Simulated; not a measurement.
# Se4Ni2Co, r2SCAN: a self-consistent calculation at fixed positions

Program: an electronic-structure code (development build), plane waves with its own PAW datasets. The cell is a known structure type with other elements put in, then strained and with its atoms displaced. It was generated, and needn't be a real material.

## Input

Lengths are in Å, energies in eV and positions fractional. Keys for the starting density, mixing and convergence are left out.

```yaml
crystal:
  lattice:
    - [0.055623, 3.628258, -0.031882]
    - [5.93706, -1.720248, -0.139552]
    - [3.02957, 0.093785, -5.511174]
  atoms:
    - { symbol: Se, position: [0.11434, 0.225436, 0.524322] }
    - { symbol: Se, position: [0.957891, 0.753183, 0.439795] }
    - { symbol: Se, position: [0.590105, 0.248103, 0.027435] }
    - { symbol: Se, position: [0.358037, 0.659451, 0.05939] }
    - { symbol: Ni, position: [0.686848, 0.421788, 0.307679] }
    - { symbol: Ni, position: [0.275615, 0.530772, 0.726631] }
    - { symbol: Co, position: [0.951157, 0.977584, 0.013312] }
kpoints:
  mp_grid: { grid: [5, 4, 4], shift: [0.5, 0.0, 0.5] }
magnetization:
  spin_polarized: false
scf:
  occupations: { method: gaussian, width: 0.1651 }
  lower_state_search: "off"
hamiltonian:
  pseudopotentials: { kind: paw }
  xc: r2scan
basis:
  ecutwfc: 500
```

## Result

- Free energy: -38734.9633 eV per cell, -5533.5662 eV per atom (its zero depends on the PAW datasets)
- Energy extrapolated to zero smearing: -38734.9286 eV per cell
- Valence electrons: 117
- k-points at the start of the run: 40
- Spin: not polarised

Electrons near each atom are the smooth valence density's integral over a sphere (radii in Å: Se 1.40, Ni 1.38, Co 1.39). The spheres may overlap, only waves up to 11 Å⁻¹ are summed, and the values aren't ionic charges.

| Atom | Electrons |
|---|---|
| Se 1 | 15.25 |
| Se 2 | 15.14 |
| Se 3 | 15.13 |
| Se 4 | 15.27 |
| Ni 5 | 18.31 |
| Ni 6 | 17.65 |
| Co 7 | 16.71 |

Long-wave Fourier components of the smooth valence density, as its integral over the cell times exp(-iG·r), in electrons:

| h k l | d, Å | Re | Im |
|---|---|---|---|
| 0 0 1 | 5.430 | 7.01 | -10.9 |
| 0 1 1 | 5.303 | 12.3 | 1.51 |
| 0 1 0 | 5.152 | -19.9 | -4.40 |
| 1 0 0 | 3.441 | 7.71 | -4.30 |
| 1 -1 0 | 3.401 | 13.5 | -0.12 |
| 1 0 1 | 3.183 | 6.30 | 7.04 |
| 0 1 2 | 3.142 | 29.4 | -4.52 |
| 1 -1 -1 | 3.100 | 21.7 | 6.32 |
| 0 1 -1 | 3.048 | 12.9 | 2.81 |
| 0 2 1 | 2.981 | 25.8 | 3.96 |
| 0 0 2 | 2.715 | 23.8 | -3.58 |
| 1 1 1 | 2.712 | 15.6 | 2.67 |
| 1 -1 1 | 2.704 | -33.6 | 9.79 |
| 1 0 -1 | 2.691 | -41.5 | 0.34 |

This state isn't known to be the ground state.
